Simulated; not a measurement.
# Ti2Mn3O8, PBE: a self-consistent calculation at fixed positions

Program: an electronic-structure code (development build), plane waves with its own PAW datasets. The cell is a crystal's, with a point defect. It was generated, and needn't be a real material.

## Input

Lengths are in Å, energies in eV and positions fractional. Keys for the starting density, mixing and convergence are left out.

```yaml
crystal:
  lattice:
    - [-0.002483, 4.417934, 4.296253]
    - [4.141861, 0.057153, 4.236618]
    - [4.120444, 4.336882, 0.078569]
  atoms:
    - { symbol: Ti, position: [0.137493, 0.099469, 0.125839] }
    - { symbol: Ti, position: [0.848268, 0.883603, 0.863074] }
    - { symbol: Mn, position: [0.008505, 0.504862, 0.47865] }
    - { symbol: Mn, position: [0.513673, 0.452285, 0.032335] }
    - { symbol: Mn, position: [0.508226, 0.998079, 0.481028] }
    - { symbol: O, position: [0.277005, 0.246039, 0.263586] }
    - { symbol: O, position: [0.295493, 0.757485, 0.703232] }
    - { symbol: O, position: [0.235436, 0.25107, 0.729494] }
    - { symbol: O, position: [0.714345, 0.314075, 0.735266] }
    - { symbol: O, position: [0.736028, 0.295738, 0.233938] }
    - { symbol: O, position: [0.742807, 0.707499, 0.742195] }
    - { symbol: O, position: [0.256614, 0.720539, 0.272486] }
    - { symbol: O, position: [0.736971, 0.768376, 0.258906] }
kpoints:
  mp_grid: { grid: [4, 4, 4], shift: [0.0, 0.5, 0.5] }
magnetization:
  spin_polarized: false
scf:
  occupations: { method: fermi_dirac }
  lower_state_search: "off"
hamiltonian:
  pseudopotentials: { kind: paw }
  xc: pbe
basis:
  ecutwfc: 420
```

## Result

- Free energy: -21237.2028 eV per cell, -1633.6310 eV per atom (its zero depends on the PAW datasets)
- Energy extrapolated to zero smearing: -21236.9073 eV per cell
- Valence electrons: 117
- k-points at the start of the run: 32
- Spin: not polarised

Electrons near each atom are the smooth valence density's integral over a sphere (radii in Å: Ti 1.40, Mn 1.40, O 0.95). The spheres may overlap, only waves up to 11 Å⁻¹ are summed, and the values aren't ionic charges.

| Atom | Electrons |
|---|---|
| Ti 1 | 11.45 |
| Ti 2 | 11.05 |
| Mn 3 | 14.99 |
| Mn 4 | 15.36 |
| Mn 5 | 15.14 |
| O 6 | 5.75 |
| O 7 | 5.52 |
| O 8 | 5.62 |
| O 9 | 5.62 |
| O 10 | 5.61 |
| O 11 | 5.70 |
| O 12 | 5.67 |
| O 13 | 5.66 |

Long-wave Fourier components of the smooth valence density, as its integral over the cell times exp(-iG·r), in electrons:

| h k l | d, Å | Re | Im |
|---|---|---|---|
| 1 0 0 | 4.941 | -5.65 | 1.69 |
| 1 1 1 | 4.937 | 29.0 | 0.22 |
| 0 1 0 | 4.853 | -2.64 | -2.08 |
| 0 0 1 | 4.820 | -4.05 | -5.45 |
| 1 0 1 | 4.347 | -14.0 | 5.61 |
| 1 1 0 | 4.226 | -12.6 | -0.03 |
| 0 1 1 | 4.132 | -10.3 | -4.63 |
| 2 1 1 | 3.080 | -25.2 | -5.36 |
| 1 -1 0 | 3.004 | 4.05 | -5.88 |
| 1 1 2 | 2.986 | -24.7 | -7.59 |
| 0 1 -1 | 2.982 | 5.21 | -5.48 |
| 1 2 1 | 2.961 | -24.6 | -2.53 |
| 1 0 -1 | 2.947 | 4.80 | 1.81 |
| 2 0 1 | 2.629 | -17.7 | -4.96 |

This state isn't known to be the ground state.
